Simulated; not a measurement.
# S4Cs2Fe2, a composed functional: a self-consistent calculation at fixed positions

Program: an electronic-structure code (development build), plane waves with its own PAW datasets. The cell matches entry 1534325 of the Crystallography Open Database, at 0.967 times its volume per atom.

## Input

Lengths are in Å, energies in eV and positions fractional. Keys for the starting density, mixing and convergence are left out.

```yaml
crystal:
  lattice:
    - [-3.52553264, 5.89401809, 2.67999816]
    - [3.52553264, -5.89401809, 2.67999816]
    - [3.52553264, 5.89401809, -2.67999816]
  atoms:
    - { symbol: S, position: [0.0, 0.244, 0.244] }
    - { symbol: S, position: [0.0, 0.756, 0.756] }
    - { symbol: Cs, position: [0.329, 0.0, 0.329] }
    - { symbol: Cs, position: [0.671, 0.0, 0.671] }
    - { symbol: Fe, position: [0.242, 0.242, 0.0] }
    - { symbol: Fe, position: [0.758, 0.758, 0.0] }
    - { symbol: S, position: [0.651, 0.5, 0.151] }
    - { symbol: S, position: [0.349, 0.5, 0.849] }
kpoints:
  mp_grid: { grid: [4, 4, 3], shift: [0.5, 0.5, 0.5] }
magnetization:
  spin_polarized: false
scf:
  occupations: { method: fermi_dirac }
  lower_state_search: "off"
hamiltonian:
  pseudopotentials: { kind: paw }
  xc: { exchange: slater, correlation: pbe }
basis:
  ecutwfc: 420
```

## Result

- Free energy: -23084.4224 eV per cell, -2885.5528 eV per atom (its zero depends on the PAW datasets)
- Energy extrapolated to zero smearing: -23084.2935 eV per cell
- Valence electrons: 74
- k-points at the start of the run: 24
- Spin: not polarised

Electrons near each atom are the smooth valence density's integral over a sphere (radii in Å: S 1.32, Cs 1.40, Fe 1.40). The spheres may overlap, only waves up to 11 Å⁻¹ are summed, and the values aren't ionic charges.

| Atom | Electrons |
|---|---|
| S 1 | 5.33 |
| S 2 | 5.33 |
| Cs 3 | 6.65 |
| Cs 4 | 6.65 |
| Fe 5 | 16.18 |
| Fe 6 | 16.18 |
| S 7 | 5.26 |
| S 8 | 5.26 |

Long-wave Fourier components of the smooth valence density, as its integral over the cell times exp(-iG·r), in electrons:

| h k l | d, Å | Re | Im |
|---|---|---|---|
| 1 -1 0 | 6.051 | 28.9 | 0.00 |
| 0 0 1 | 6.051 | 28.9 | 0.00 |
| 1 -1 1 | 5.894 | 28.4 | 0.00 |
| 0 1 -1 | 4.879 | -0.38 | 0.00 |
| 1 0 0 | 4.879 | -0.38 | 0.00 |
| 0 1 0 | 4.267 | 3.67 | 0.00 |
| 1 0 -1 | 4.267 | 3.67 | 0.00 |
| 1 -1 -1 | 3.526 | 32.4 | 0.00 |
| 0 1 -2 | 3.456 | -0.63 | 0.00 |
| 1 -2 1 | 3.456 | -0.63 | 0.00 |
| 2 -1 0 | 3.456 | -0.63 | 0.00 |
| 1 0 1 | 3.456 | -0.63 | 0.00 |
| 2 -2 1 | 3.432 | 26.1 | 0.00 |
| 1 -1 2 | 3.432 | 26.1 | 0.00 |

This state isn't known to be the ground state.
